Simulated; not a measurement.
# TbBi, PBE: a self-consistent calculation at fixed positions

Program: an electronic-structure code (development build), plane waves with its own PAW datasets. The cell matches entry 9008734 of the Crystallography Open Database, at 0.985 times its volume per atom.

## Input

Lengths are in Å, energies in eV and positions fractional. Keys for the starting density, mixing and convergence are left out.

```yaml
crystal:
  lattice:
    - [0.0, 3.124058, 3.124058]
    - [3.124058, 0.0, 3.124058]
    - [3.124058, 3.124058, 0.0]
  atoms:
    - { symbol: Tb, position: [0.0, 0.0, 0.0] }
    - { symbol: Bi, position: [0.5, 0.5, 0.5] }
kpoints:
  mp_grid: { grid: [5, 5, 5], shift: [0.0, 0.0, 0.0] }
magnetization:
  spin_polarized: false
scf:
  occupations: { method: fermi_dirac }
  lower_state_search: "off"
hamiltonian:
  pseudopotentials: { kind: paw }
  xc: pbe
basis:
  ecutwfc: 420
```

## Result

- Free energy: -22336.8784 eV per cell, -11168.4392 eV per atom (its zero depends on the PAW datasets)
- Energy extrapolated to zero smearing: -22336.4617 eV per cell
- Valence electrons: 34
- k-points at the start of the run: 10
- Spin: not polarised

Electrons near each atom are the smooth valence density's integral over a sphere (radii in Å: Tb 1.40, Bi 1.40). The spheres may overlap, only waves up to 11 Å⁻¹ are summed, and the values aren't ionic charges.

| Atom | Electrons |
|---|---|
| Tb 1 | 16.86 |
| Bi 2 | 13.08 |

Long-wave Fourier components of the smooth valence density, as its integral over the cell times exp(-iG·r), in electrons:

| h k l | d, Å | Re | Im |
|---|---|---|---|
| 0 0 1 | 3.607 | 3.68 | 0.00 |
| 0 1 0 | 3.607 | 3.68 | 0.00 |
| 1 0 0 | 3.607 | 3.68 | 0.00 |
| 1 1 1 | 3.607 | 3.68 | 0.00 |
| 0 1 1 | 3.124 | 20.2 | 0.00 |
| 1 0 1 | 3.124 | 20.2 | 0.00 |
| 1 1 0 | 3.124 | 20.2 | 0.00 |
| 0 1 -1 | 2.209 | 13.9 | 0.00 |
| 1 0 -1 | 2.209 | 13.9 | 0.00 |
| 1 1 2 | 2.209 | 13.9 | 0.00 |
| 1 2 1 | 2.209 | 13.9 | 0.00 |
| 1 -1 0 | 2.209 | 13.9 | 0.00 |
| 2 1 1 | 2.209 | 13.9 | 0.00 |
| 0 1 2 | 1.884 | 3.34 | 0.00 |

This state isn't known to be the ground state.
